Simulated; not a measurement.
# S2O8Zn2, PBE: a self-consistent calculation at fixed positions

Program: an electronic-structure code (development build), plane waves with its own PAW datasets. The cell is a slab in vacuum. It was generated, and needn't be a real material.

## Input

Lengths are in Å, energies in eV and positions fractional. Keys for the starting density, mixing and convergence are left out.

```yaml
crystal:
  lattice:
    - [5.011003, 0.0, 0.0]
    - [2.516827, 4.34098, 0.0]
    - [0.0, 0.0, 18.202268]
  atoms:
    - { symbol: S, position: [0.128809, 0.155942, 0.097996] }
    - { symbol: S, position: [0.470905, 0.492127, 0.320193] }
    - { symbol: O, position: [0.98827, 0.99271, 0.071877] }
    - { symbol: O, position: [0.299188, 0.349218, 0.291143] }
    - { symbol: O, position: [0.460375, 0.990788, 0.069249] }
    - { symbol: O, position: [0.761941, 0.339321, 0.293106] }
    - { symbol: O, position: [0.972974, 0.485712, 0.066616] }
    - { symbol: O, position: [0.275419, 0.831161, 0.289976] }
    - { symbol: O, position: [0.149398, 0.141749, 0.177819] }
    - { symbol: O, position: [0.437015, 0.524667, 0.404233] }
    - { symbol: Zn, position: [0.802662, 0.846383, 0.045115] }
    - { symbol: Zn, position: [0.129633, 0.169446, 0.268489] }
kpoints:
  mp_grid: { grid: [4, 4, 1], shift: [0.0, 0.5, 0.0] }
magnetization:
  spin_polarized: false
scf:
  occupations: { method: fermi_dirac }
  lower_state_search: "off"
hamiltonian:
  pseudopotentials: { kind: paw }
  xc: pbe
basis:
  ecutwfc: 420
```

## Result

- Free energy: -12964.9648 eV per cell, -1080.4137 eV per atom (its zero depends on the PAW datasets)
- Energy extrapolated to zero smearing: -12964.9399 eV per cell
- Valence electrons: 84
- k-points at the start of the run: 8
- Spin: not polarised

Electrons near each atom are the smooth valence density's integral over a sphere (radii in Å: S 1.32, O 0.95, Zn 1.40). The spheres may overlap, only waves up to 11 Å⁻¹ are summed, and the values aren't ionic charges.

| Atom | Electrons |
|---|---|
| S 1 | 10.13 |
| S 2 | 10.20 |
| O 3 | 6.34 |
| O 4 | 6.23 |
| O 5 | 6.15 |
| O 6 | 6.30 |
| O 7 | 6.07 |
| O 8 | 6.14 |
| O 9 | 6.11 |
| O 10 | 5.76 |
| Zn 11 | 15.01 |
| Zn 12 | 15.82 |

Long-wave Fourier components of the smooth valence density, as its integral over the cell times exp(-iG·r), in electrons:

| h k l | d, Å | Re | Im |
|---|---|---|---|
| 0 0 1 | 18.202 | 21.2 | -57.3 |
| 0 0 2 | 9.101 | -8.48 | -8.07 |
| 0 0 3 | 6.067 | 25.9 | -9.90 |
| 0 0 4 | 4.551 | 9.70 | -40.2 |
| 1 1 0 | 4.345 | -1.88 | -12.5 |
| 0 1 0 | 4.341 | 8.66 | -11.0 |
| 1 0 0 | 4.335 | 10.2 | -12.6 |
| 1 1 1 | 4.226 | -32.9 | -2.39 |
| 1 1 -1 | 4.226 | -2.86 | 3.50 |
| 0 1 1 | 4.223 | 4.03 | 1.63 |
| 0 1 -1 | 4.223 | 34.1 | 8.35 |
| 1 0 1 | 4.217 | -0.02 | 2.73 |
| 1 0 -1 | 4.217 | 32.6 | 14.7 |
| 1 1 2 | 3.921 | -12.4 | 34.3 |

This state isn't known to be the ground state.
